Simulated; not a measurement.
# Au10Mn4, PBE: a self-consistent calculation at fixed positions

Program: an electronic-structure code (development build), plane waves with its own PAW datasets. The cell is disordered. It was generated, and needn't be a real material.

## Input

Lengths are in Å, energies in eV and positions fractional. Keys for the starting density, mixing and convergence are left out.

```yaml
crystal:
  lattice:
    - [6.815857, -0.755922, 0.51835]
    - [-0.672509, 6.074445, 0.54647]
    - [1.063628, -0.095233, 5.881973]
  atoms:
    - { symbol: Au, position: [0.126998, 0.818092, 0.11937] }
    - { symbol: Au, position: [0.229871, 0.003466, 0.437582] }
    - { symbol: Mn, position: [0.762528, 0.03076, 0.174498] }
    - { symbol: Au, position: [0.638094, 0.737059, 0.519416] }
    - { symbol: Au, position: [0.921378, 0.431444, 0.202998] }
    - { symbol: Mn, position: [0.624417, 0.568591, 0.130463] }
    - { symbol: Au, position: [0.296851, 0.609454, 0.417517] }
    - { symbol: Au, position: [0.971981, 0.91704, 0.817145] }
    - { symbol: Au, position: [0.34317, 0.255622, 0.058499] }
    - { symbol: Mn, position: [0.535094, 0.890805, 0.907168] }
    - { symbol: Mn, position: [0.912996, 0.564075, 0.611307] }
    - { symbol: Au, position: [0.557239, 0.234893, 0.488726] }
    - { symbol: Au, position: [0.896502, 0.152722, 0.526172] }
    - { symbol: Au, position: [0.128813, 0.364152, 0.805209] }
kpoints:
  mp_grid: { grid: [3, 3, 3], shift: [0.0, 0.0, 0.0] }
magnetization:
  spin_polarized: false
scf:
  occupations: { method: fermi_dirac }
  lower_state_search: "off"
hamiltonian:
  pseudopotentials: { kind: paw }
  xc: pbe
basis:
  ecutwfc: 420
```

## Result

- Free energy: -147074.0953 eV per cell, -10505.2925 eV per atom (its zero depends on the PAW datasets)
- Energy extrapolated to zero smearing: -147073.6869 eV per cell
- Valence electrons: 250
- k-points at the start of the run: 14
- Spin: not polarised

Electrons near each atom are the smooth valence density's integral over a sphere (radii in Å: Au 1.40, Mn 1.40). The spheres may overlap, only waves up to 11 Å⁻¹ are summed, and the values aren't ionic charges.

| Atom | Electrons |
|---|---|
| Au 1 | 18.26 |
| Au 2 | 18.39 |
| Mn 3 | 14.63 |
| Au 4 | 18.07 |
| Au 5 | 18.36 |
| Mn 6 | 14.50 |
| Au 7 | 18.13 |
| Au 8 | 18.37 |
| Au 9 | 17.98 |
| Mn 10 | 14.23 |
| Mn 11 | 14.59 |
| Au 12 | 18.05 |
| Au 13 | 18.36 |
| Au 14 | 18.11 |

Long-wave Fourier components of the smooth valence density, as its integral over the cell times exp(-iG·r), in electrons:

| h k l | d, Å | Re | Im |
|---|---|---|---|
| 1 0 0 | 6.474 | 19.3 | 1.96 |
| 0 1 0 | 5.961 | 7.22 | 0.79 |
| 0 0 1 | 5.749 | -17.8 | -19.0 |
| 1 0 1 | 5.024 | 2.94 | 5.05 |
| 1 -1 0 | 5.000 | 5.03 | 4.24 |
| 0 1 1 | 4.390 | 3.93 | 10.9 |
| 1 -1 1 | 4.007 | -2.25 | 10.3 |
| 1 1 0 | 3.952 | -4.66 | -3.33 |
| 0 1 -1 | 3.925 | 4.57 | -4.65 |
| 1 0 -1 | 3.818 | 3.11 | -23.9 |
| 1 1 1 | 3.694 | -21.9 | -12.3 |
| 1 -1 -1 | 3.575 | 27.8 | -16.6 |
| 2 0 0 | 3.237 | 5.12 | -7.66 |
| 2 0 1 | 3.216 | 15.3 | 22.5 |

This state isn't known to be the ground state.
